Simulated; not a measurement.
# Si4Gd4Ru2, PBE: a self-consistent calculation at fixed positions

Program: an electronic-structure code (development build), plane waves with its own PAW datasets. The cell is disordered. It was generated, and needn't be a real material.

## Input

Lengths are in Å, energies in eV and positions fractional. Keys for the starting density, mixing and convergence are left out.

```yaml
crystal:
  lattice:
    - [5.786997, -1.555004, -0.191572]
    - [0.27828, 5.700666, 0.111465]
    - [-0.619192, -0.302769, 6.192321]
  atoms:
    - { symbol: Si, position: [0.924574, 0.01847, 0.934987] }
    - { symbol: Si, position: [0.715355, 0.170545, 0.155087] }
    - { symbol: Gd, position: [0.0311, 0.576461, 0.31076] }
    - { symbol: Gd, position: [0.562851, 0.633261, 0.458157] }
    - { symbol: Gd, position: [0.589042, 0.142375, 0.661942] }
    - { symbol: Gd, position: [0.33153, 0.339394, 0.016266] }
    - { symbol: Ru, position: [0.881557, 0.593538, 0.848961] }
    - { symbol: Ru, position: [0.013529, 0.024438, 0.545803] }
    - { symbol: Si, position: [0.384996, 0.899925, 0.153565] }
    - { symbol: Si, position: [0.301264, 0.721247, 0.770277] }
kpoints:
  mp_grid: { grid: [3, 3, 3], shift: [0.5, 0.5, 0.0] }
magnetization:
  spin_polarized: false
scf:
  occupations: { method: fermi_dirac }
  lower_state_search: "off"
hamiltonian:
  pseudopotentials: { kind: paw }
  xc: pbe
basis:
  ecutwfc: 420
```

## Result

- Free energy: -51601.1774 eV per cell, -5160.1177 eV per atom (its zero depends on the PAW datasets)
- Energy extrapolated to zero smearing: -51599.7331 eV per cell
- Valence electrons: 120
- k-points at the start of the run: 14
- Spin: not polarised

Electrons near each atom are the smooth valence density's integral over a sphere (radii in Å: Si 1.40, Gd 1.40, Ru 1.40). The spheres may overlap, only waves up to 11 Å⁻¹ are summed, and the values aren't ionic charges.

| Atom | Electrons |
|---|---|
| Si 1 | 3.61 |
| Si 2 | 3.65 |
| Gd 3 | 16.04 |
| Gd 4 | 16.12 |
| Gd 5 | 16.08 |
| Gd 6 | 16.11 |
| Ru 7 | 15.05 |
| Ru 8 | 14.88 |
| Si 9 | 3.55 |
| Si 10 | 3.39 |

Long-wave Fourier components of the smooth valence density, as its integral over the cell times exp(-iG·r), in electrons:

| h k l | d, Å | Re | Im |
|---|---|---|---|
| 0 0 1 | 6.178 | -12.2 | 7.94 |
| 1 0 0 | 5.812 | 3.45 | 5.43 |
| 0 1 0 | 5.568 | -13.9 | 0.86 |
| 1 -1 0 | 4.546 | 4.96 | -10.4 |
| 1 0 -1 | 4.526 | 13.4 | -7.45 |
| 0 1 -1 | 4.266 | -21.1 | -26.7 |
| 0 1 1 | 4.018 | -4.08 | 2.20 |
| 1 0 1 | 3.991 | -11.9 | -17.2 |
| 1 -1 -1 | 3.750 | -10.7 | -7.13 |
| 1 1 0 | 3.643 | -8.72 | 14.3 |
| 1 -1 1 | 3.579 | 8.07 | -7.19 |
| 1 1 -1 | 3.314 | -16.0 | 11.0 |
| 0 0 2 | 3.089 | 11.2 | 3.81 |
| 1 1 1 | 2.988 | -20.7 | 14.3 |

This state isn't known to be the ground state.
